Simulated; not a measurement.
# Li8Br8, a composed functional: a self-consistent calculation at fixed positions

Program: an electronic-structure code (development build), plane waves with its own PAW datasets. The cell is strained, with displaced atoms. It was generated, and needn't be a real material.

## Input

Lengths are in Å, energies in eV and positions fractional. Keys for the starting density, mixing and convergence are left out.

```yaml
crystal:
  lattice:
    - [9.84972, 0.096671, 0.025991]
    - [0.096681, 9.779481, -0.2025]
    - [0.010961, -0.085476, 4.262188]
  atoms:
    - { symbol: Li, position: [0.749491, 0.578172, 0.753609] }
    - { symbol: Li, position: [0.422524, 0.739198, 0.233926] }
    - { symbol: Li, position: [0.244941, 0.071169, 0.73448] }
    - { symbol: Li, position: [0.584164, 0.245055, 0.232581] }
    - { symbol: Li, position: [0.756058, 0.927957, 0.730665] }
    - { symbol: Li, position: [0.256063, 0.431952, 0.755836] }
    - { symbol: Li, position: [0.904501, 0.253074, 0.207522] }
    - { symbol: Li, position: [0.082559, 0.74079, 0.254037] }
    - { symbol: Br, position: [0.260022, 0.95428, 0.241893] }
    - { symbol: Br, position: [0.047477, 0.244846, 0.761908] }
    - { symbol: Br, position: [0.741496, 0.448477, 0.219894] }
    - { symbol: Br, position: [0.948712, 0.749581, 0.723453] }
    - { symbol: Br, position: [0.25226, 0.563591, 0.258373] }
    - { symbol: Br, position: [0.757258, 0.057662, 0.248737] }
    - { symbol: Br, position: [0.556078, 0.745598, 0.754541] }
    - { symbol: Br, position: [0.441032, 0.25584, 0.766435] }
kpoints:
  mp_grid: { grid: [2, 2, 4], shift: [0.0, 0.0, 0.5] }
magnetization:
  spin_polarized: false
scf:
  occupations: { method: fermi_dirac }
  lower_state_search: "off"
hamiltonian:
  pseudopotentials: { kind: paw }
  xc: { exchange: r2scan, correlation: pbesol }
basis:
  ecutwfc: 500
```

## Result

- Free energy: -24065.4492 eV per cell, -1504.0906 eV per atom (its zero depends on the PAW datasets)
- Energy extrapolated to zero smearing: -24065.4492 eV per cell
- Valence electrons: 80
- k-points at the start of the run: 8
- Spin: not polarised

Electrons near each atom are the smooth valence density's integral over a sphere (radii in Å: Li 1.40, Br 1.40). The spheres may overlap, only waves up to 11 Å⁻¹ are summed, and the values aren't ionic charges.

| Atom | Electrons |
|---|---|
| Li 1 | 2.75 |
| Li 2 | 2.76 |
| Li 3 | 2.77 |
| Li 4 | 2.72 |
| Li 5 | 2.68 |
| Li 6 | 2.68 |
| Li 7 | 2.84 |
| Li 8 | 2.77 |
| Br 9 | 6.19 |
| Br 10 | 6.18 |
| Br 11 | 6.21 |
| Br 12 | 6.19 |
| Br 13 | 6.22 |
| Br 14 | 6.21 |
| Br 15 | 6.19 |
| Br 16 | 6.19 |

Long-wave Fourier components of the smooth valence density, as its integral over the cell times exp(-iG·r), in electrons:

| h k l | d, Å | Re | Im |
|---|---|---|---|
| 1 0 0 | 9.848 | -0.40 | 0.30 |
| 0 1 0 | 9.772 | -0.33 | 0.13 |
| 1 1 0 | 7.006 | 1.84 | -0.31 |
| 1 -1 0 | 6.869 | 0.16 | -0.02 |
| 2 0 0 | 4.924 | -9.00 | 1.31 |
| 0 2 0 | 4.886 | -8.16 | -2.24 |
| 2 1 0 | 4.433 | 0.34 | 1.28 |
| 1 2 0 | 4.412 | -0.99 | -1.11 |
| 2 -1 0 | 4.363 | -1.05 | 0.70 |
| 1 -2 0 | 4.343 | 0.23 | 0.17 |
| 0 0 1 | 4.260 | 1.75 | 0.04 |
| 0 1 -1 | 3.964 | -0.86 | -2.24 |
| 1 0 1 | 3.918 | -0.88 | 1.34 |
| 1 0 -1 | 3.901 | -1.02 | 0.03 |

This state isn't known to be the ground state.
